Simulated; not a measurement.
# Zn6O6, PBE: a self-consistent calculation at fixed positions

Program: an electronic-structure code (development build), plane waves with its own PAW datasets. The cell is a slab in vacuum. It was generated, and needn't be a real material.

## Input

Lengths are in Å, energies in eV and positions fractional. Keys for the starting density, mixing and convergence are left out.

```yaml
crystal:
  lattice:
    - [6.085849, 0.0, 0.0]
    - [2.604053, -4.950653, 0.0]
    - [0.0, 0.0, 21.11612883]
  atoms:
    - { symbol: Zn, position: [0.924756, 0.949279, 0.4594434] }
    - { symbol: Zn, position: [0.80947, 0.532295, 0.52291311] }
    - { symbol: Zn, position: [0.717298, 0.060922, 0.5974641] }
    - { symbol: Zn, position: [0.476261, 0.520178, 0.42278481] }
    - { symbol: Zn, position: [0.37258, 0.080479, 0.49046489] }
    - { symbol: Zn, position: [0.266578, 0.619388, 0.56074855] }
    - { symbol: O, position: [0.352081, 0.260153, 0.4025359] }
    - { symbol: O, position: [0.265304, 0.799178, 0.47953061] }
    - { symbol: O, position: [0.160525, 0.338714, 0.54865947] }
    - { symbol: O, position: [0.800236, 0.351173, 0.44852474] }
    - { symbol: O, position: [0.738239, 0.875203, 0.51686903] }
    - { symbol: O, position: [0.61952, 0.437096, 0.59217886] }
kpoints:
  mp_grid: { grid: [4, 4, 1], shift: [0.0, 0.5, 0.0] }
magnetization:
  spin_polarized: false
scf:
  occupations: { method: gaussian, width: 0.1166 }
  lower_state_search: "off"
hamiltonian:
  pseudopotentials: { kind: paw }
  xc: pbe
efield:
  axis: 3
  dipole_correction: true
basis:
  ecutwfc: 420
```

## Result

- Free energy: -23313.4231 eV per cell, -1942.7853 eV per atom (its zero depends on the PAW datasets)
- Energy extrapolated to zero smearing: -23313.4085 eV per cell
- Valence electrons: 108
- k-points at the start of the run: 8
- Spin: not polarised

Electrons near each atom are the smooth valence density's integral over a sphere (radii in Å: Zn 1.40, O 0.95). The spheres may overlap, only waves up to 11 Å⁻¹ are summed, and the values aren't ionic charges.

| Atom | Electrons |
|---|---|
| Zn 1 | 11.82 |
| Zn 2 | 12.33 |
| Zn 3 | 11.33 |
| Zn 4 | 11.89 |
| Zn 5 | 11.80 |
| Zn 6 | 11.50 |
| O 7 | 5.45 |
| O 8 | 5.73 |
| O 9 | 5.65 |
| O 10 | 5.68 |
| O 11 | 5.79 |
| O 12 | 5.59 |

Long-wave Fourier components of the smooth valence density, as its integral over the cell times exp(-iG·r), in electrons:

| h k l | d, Å | Re | Im |
|---|---|---|---|
| 0 0 1 | 21.116 | -99.5 | 3.25 |
| 0 0 2 | 10.558 | 76.6 | -4.95 |
| 0 0 3 | 7.039 | -46.7 | 4.32 |
| 1 0 0 | 5.386 | -11.3 | 5.04 |
| 0 0 4 | 5.279 | 18.2 | -1.69 |
| 1 0 1 | 5.219 | 2.70 | -2.18 |
| 1 0 -1 | 5.219 | 15.1 | -5.88 |
| 1 1 0 | 4.978 | 10.9 | 11.1 |
| 0 1 0 | 4.951 | -5.90 | -3.36 |
| 1 1 1 | 4.845 | -12.7 | -9.70 |
| 1 1 -1 | 4.845 | -4.54 | -7.23 |
| 0 1 1 | 4.820 | 3.45 | 2.17 |
| 0 1 -1 | 4.820 | 6.30 | 1.02 |
| 1 0 2 | 4.798 | 6.62 | -1.70 |

This state isn't known to be the ground state.
